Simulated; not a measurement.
# V4Ca, PBE0: a self-consistent calculation at fixed positions

Program: an electronic-structure code (development build), plane waves with its own PAW datasets. The cell is a known structure type with other elements put in, at an estimated volume. It was generated, and needn't be a real material.

## Input

Lengths are in Å, energies in eV and positions fractional. Keys for the starting density, mixing and convergence are left out.

```yaml
crystal:
  lattice:
    - [0.0, 0.0, 3.980019]
    - [3.209331, -3.209331, 1.990009]
    - [3.209331, 3.209331, -1.990009]
  atoms:
    - { symbol: V, position: [0.4, 0.8, 0.6], spin: 2.0 }
    - { symbol: V, position: [0.2, 0.4, 0.8], spin: 2.0 }
    - { symbol: V, position: [0.6, 0.2, 0.4], spin: 2.0 }
    - { symbol: V, position: [0.8, 0.6, 0.2], spin: 2.0 }
    - { symbol: Ca, position: [0.0, 0.0, 0.0] }
kpoints:
  mp_grid: { grid: [5, 4, 4], shift: [0, 0, 0] }
magnetization:
  spin_polarized: true
scf:
  occupations: { method: methfessel_paxton, width: 0.0194 }
hamiltonian:
  pseudopotentials: { kind: paw }
  xc: pbe0
basis:
  ecutwfc: 420
```

## Result

- Free energy: -13460.3458 eV per cell, -2692.0692 eV per atom (its zero depends on the PAW datasets)
- Energy extrapolated to zero smearing: -13460.3458 eV per cell
- Valence electrons: 62
- k-points at the start of the run: 42
- Spin: collinear
- Total spin moment of the cell: about 0.0 μB

Electrons near each atom are the smooth valence density's integral over a sphere (radii in Å: V 1.40, Ca 1.40). The spheres may overlap, only waves up to 11 Å⁻¹ are summed, and the values aren't ionic charges. The spin moments are the program's own, from other spheres that don't overlap.

| Atom | Electrons | Spin moment, μB |
|---|---|---|
| V 1 | 12.13 | -2.39 |
| V 2 | 12.13 | 2.39 |
| V 3 | 12.13 | -2.39 |
| V 4 | 12.13 | 2.39 |
| Ca 5 | 8.94 | 0.00 |

Long-wave Fourier components of the smooth valence density, as its integral over the cell times exp(-iG·r), in electrons:

| h k l | d, Å | Re | Im |
|---|---|---|---|
| 0 0 1 | 4.539 | -3.02 | 0.00 |
| 0 1 0 | 4.539 | -3.02 | 0.00 |
| 1 0 -1 | 3.382 | -2.90 | 0.00 |
| 1 1 0 | 3.382 | -2.90 | 0.00 |
| 1 1 -1 | 3.382 | -2.91 | 0.00 |
| 1 0 0 | 3.382 | -2.90 | 0.00 |
| 0 1 1 | 3.209 | -2.67 | 0.00 |
| 0 1 -1 | 3.209 | -2.67 | 0.00 |
| 1 0 1 | 2.328 | 31.0 | 0.00 |
| 1 0 -2 | 2.328 | -2.28 | 0.00 |
| 1 1 1 | 2.328 | -2.28 | 0.00 |
| 1 1 -2 | 2.328 | 31.0 | 0.00 |
| 1 2 0 | 2.328 | 31.0 | 0.00 |
| 1 2 -1 | 2.328 | -2.28 | 0.00 |

This state isn't known to be the ground state.
